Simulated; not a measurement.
# Ca4Au3ScPb2, PBE: a self-consistent calculation at fixed positions

Program: an electronic-structure code (development build), plane waves with its own PAW datasets. The cell is a crystal's, with a point defect. It was generated, and needn't be a real material.

## Input

Lengths are in Å, energies in eV and positions fractional. Keys for the starting density, mixing and convergence are left out.

```yaml
crystal:
  lattice:
    - [8.059389, 0.077263, 0.130414]
    - [0.077263, 8.132927, 0.012871]
    - [0.062066, 0.006125, 4.005991]
  atoms:
    - { symbol: Ca, position: [0.192682, 0.663178, 0.497455] }
    - { symbol: Ca, position: [0.35195, 0.188183, 0.486047] }
    - { symbol: Ca, position: [0.85398, 0.321651, 0.519656] }
    - { symbol: Ca, position: [0.698241, 0.817472, 0.49008] }
    - { symbol: Au, position: [0.616915, 0.133193, 0.929135] }
    - { symbol: Au, position: [0.889373, 0.621265, 0.034323] }
    - { symbol: Au, position: [0.374351, 0.886222, 0.007092] }
    - { symbol: Sc, position: [0.099723, 0.35116, 0.054931] }
    - { symbol: Pb, position: [0.007699, 0.018848, 0.059562] }
    - { symbol: Pb, position: [0.531136, 0.51432, 0.991582] }
kpoints:
  mp_grid: { grid: [3, 3, 5], shift: [0.5, 0.0, 0.0] }
magnetization:
  spin_polarized: false
scf:
  occupations: { method: fermi_dirac }
  lower_state_search: "off"
hamiltonian:
  pseudopotentials: { kind: paw }
  xc: pbe
basis:
  ecutwfc: 420
```

## Result

- Free energy: -72667.7748 eV per cell, -7266.7775 eV per atom (its zero depends on the PAW datasets)
- Energy extrapolated to zero smearing: -72667.6601 eV per cell
- Valence electrons: 136
- k-points at the start of the run: 23
- Spin: not polarised

Electrons near each atom are the smooth valence density's integral over a sphere (radii in Å: Ca 1.40, Au 1.40, Sc 1.40, Pb 1.40). The spheres may overlap, only waves up to 11 Å⁻¹ are summed, and the values aren't ionic charges.

| Atom | Electrons |
|---|---|
| Ca 1 | 8.42 |
| Ca 2 | 8.50 |
| Ca 3 | 8.57 |
| Ca 4 | 8.42 |
| Au 5 | 17.84 |
| Au 6 | 17.88 |
| Au 7 | 17.81 |
| Sc 8 | 9.67 |
| Pb 9 | 12.08 |
| Pb 10 | 12.01 |

Long-wave Fourier components of the smooth valence density, as its integral over the cell times exp(-iG·r), in electrons:

| h k l | d, Å | Re | Im |
|---|---|---|---|
| 0 1 0 | 8.132 | 4.96 | 1.71 |
| 1 0 0 | 8.055 | -3.26 | 6.65 |
| 1 1 0 | 5.778 | -11.2 | -4.88 |
| 1 -1 0 | 5.669 | -17.7 | -8.84 |
| 0 2 0 | 4.066 | 0.91 | -11.5 |
| 2 0 0 | 4.028 | 10.6 | 6.79 |
| 0 0 1 | 4.005 | 39.7 | -3.41 |
| 1 2 0 | 3.658 | 13.2 | -2.63 |
| 2 1 0 | 3.637 | -16.3 | -8.79 |
| 1 0 1 | 3.632 | -8.66 | -6.57 |
| 1 -2 0 | 3.602 | -14.8 | 2.42 |
| 0 1 1 | 3.596 | 10.3 | 6.28 |
| 0 1 -1 | 3.589 | 0.27 | 1.00 |
| 2 -1 0 | 3.582 | 13.7 | 5.55 |

This state isn't known to be the ground state.
